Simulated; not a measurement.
# Pd2, PBE: a self-consistent calculation at fixed positions

Program: an electronic-structure code (development build), plane waves with its own PAW datasets. The cell is a known structure type with other elements put in, at an estimated volume. It was generated, and needn't be a real material.

## Input

Lengths are in Å, energies in eV and positions fractional. Keys for the starting density, mixing and convergence are left out.

```yaml
crystal:
  lattice:
    - [1.380811, 2.391634, 0.0]
    - [-1.380811, 2.391634, 0.0]
    - [0.0, 0.0, 4.363182]
  atoms:
    - { symbol: Pd, position: [0.33333, 0.33334, 0.25] }
    - { symbol: Pd, position: [0.66666, 0.66667, 0.75] }
kpoints:
  mp_grid: { grid: [7, 7, 4], shift: [0.0, 0.0, 0.5] }
magnetization:
  spin_polarized: false
scf:
  occupations: { method: fermi_dirac }
  lower_state_search: "off"
hamiltonian:
  pseudopotentials: { kind: paw }
  xc: pbe
basis:
  ecutwfc: 420
```

## Result

- Free energy: -13945.6174 eV per cell, -6972.8087 eV per atom (its zero depends on the PAW datasets)
- Energy extrapolated to zero smearing: -13945.5458 eV per cell
- Valence electrons: 36
- k-points at the start of the run: 16
- Spin: not polarised

Electrons near each atom are the smooth valence density's integral over a sphere (radii in Å: Pd 1.40). The spheres may overlap, only waves up to 11 Å⁻¹ are summed, and the values aren't ionic charges.

| Atom | Electrons |
|---|---|
| Pd 1 | 17.42 |
| Pd 2 | 17.42 |

Long-wave Fourier components of the smooth valence density, as its integral over the cell times exp(-iG·r), in electrons:

| h k l | d, Å | Re | Im |
|---|---|---|---|
| 0 1 0 | 2.392 | -9.35 | 0.00 |
| 1 0 0 | 2.392 | -9.35 | 0.00 |
| 1 1 0 | 2.392 | -9.35 | 0.00 |
| 0 0 2 | 2.182 | -16.7 | 0.00 |
| 0 1 1 | 2.097 | -13.7 | 0.00 |
| 0 1 -1 | 2.097 | 13.7 | 0.00 |
| 1 0 1 | 2.097 | -13.7 | 0.00 |
| 1 0 -1 | 2.097 | 13.7 | 0.00 |
| 1 1 1 | 2.097 | 13.7 | 0.00 |
| 1 1 -1 | 2.097 | -13.7 | 0.00 |
| 0 1 2 | 1.612 | 5.01 | 0.00 |
| 0 1 -2 | 1.612 | 5.01 | 0.00 |
| 1 0 2 | 1.612 | 5.01 | 0.00 |
| 1 0 -2 | 1.612 | 5.01 | 0.00 |

This state isn't known to be the ground state.
